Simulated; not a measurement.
# CrRb2F6, PBE +U: a self-consistent calculation at fixed positions

Program: an electronic-structure code (development build), plane waves with its own PAW datasets. The cell is strained, with displaced atoms. It was generated, and needn't be a real material.

## Input

Lengths are in Å, energies in eV and positions fractional. Keys for the starting density, mixing and convergence are left out.

```yaml
crystal:
  lattice:
    - [-0.005459, 4.296631, 4.349327]
    - [4.253116, 0.030689, 4.313179]
    - [4.283784, 4.29115, 2.1e-05]
  atoms:
    - { symbol: Cr, position: [0.012766, 0.99559, 0.967776] }
    - { symbol: Rb, position: [0.252609, 0.291586, 0.251011] }
    - { symbol: Rb, position: [0.742442, 0.7177, 0.753783] }
    - { symbol: F, position: [0.78229, 0.203532, 0.211917] }
    - { symbol: F, position: [0.179917, 0.783107, 0.216732] }
    - { symbol: F, position: [0.201929, 0.767516, 0.810427] }
    - { symbol: F, position: [0.784645, 0.210748, 0.810458] }
    - { symbol: F, position: [0.187448, 0.175822, 0.831551] }
    - { symbol: F, position: [0.783597, 0.812566, 0.208585] }
kpoints:
  mp_grid: { grid: [4, 4, 4], shift: [0.5, 0.0, 0.0] }
magnetization:
  spin_polarized: true
scf:
  occupations: { method: fermi_dirac, width: 0.0792 }
hamiltonian:
  pseudopotentials: { kind: paw }
  xc: pbe
  hubbard:
    projectors: all-electron-ortho-atomic
    sites: [{ species: Cr, l: d, u_eff: 1.6 }]
    double_counting: amf
basis:
  ecutwfc: 420
```

## Result

- Free energy: -14768.5232 eV per cell, -1640.9470 eV per atom (its zero depends on the PAW datasets)
- Energy extrapolated to zero smearing: -14768.5224 eV per cell
- Valence electrons: 74
- k-points at the start of the run: 32
- Spin: collinear
- Total spin moment of the cell: about 2.0 μB

Electrons near each atom are the smooth valence density's integral over a sphere (radii in Å: Cr 1.40, Rb 1.40, F 0.96). The spheres may overlap, only waves up to 11 Å⁻¹ are summed, and the values aren't ionic charges. The spin moments are the program's own, from other spheres that don't overlap.

| Atom | Electrons | Spin moment, μB |
|---|---|---|
| Cr 1 | 17.61 | 1.26 |
| Rb 2 | 7.46 | 0.00 |
| Rb 3 | 7.45 | 0.00 |
| F 4 | 6.72 | 0.01 |
| F 5 | 6.76 | 0.04 |
| F 6 | 6.82 | 0.05 |
| F 7 | 6.82 | 0.07 |
| F 8 | 6.92 | 0.04 |
| F 9 | 6.75 | 0.01 |

Eigenvalues of the Hubbard occupation matrices (spin up; spin down):

- Cr 1 3d: 0.26 0.32 0.34 0.96 0.97; 0.20 0.21 0.24 0.31 0.33

Long-wave Fourier components of the smooth valence density, as the integral over the cell of the density times exp(-iG·r), in electrons:

| h k l | d, Å | Re | Im |
|---|---|---|---|
| 1 0 0 | 4.975 | 22.3 | 0.23 |
| 0 0 1 | 4.967 | 23.9 | 0.79 |
| 1 1 1 | 4.967 | 27.3 | 2.03 |
| 0 1 0 | 4.920 | 19.3 | 0.94 |
| 1 1 0 | 4.331 | 15.2 | 1.84 |
| 1 0 1 | 4.278 | 13.9 | 0.35 |
| 0 1 1 | 4.271 | 13.2 | 0.79 |
| 2 1 1 | 3.057 | 11.5 | -0.24 |
| 1 0 -1 | 3.054 | 10.6 | -3.09 |
| 1 1 2 | 3.032 | 9.99 | 1.77 |
| 0 1 -1 | 3.031 | 11.2 | -2.15 |
| 1 2 1 | 3.028 | 9.75 | 0.03 |
| 1 -1 0 | 3.014 | 8.94 | -0.47 |
| 2 1 0 | 2.616 | 8.89 | -1.44 |

This state isn't known to be the ground state.
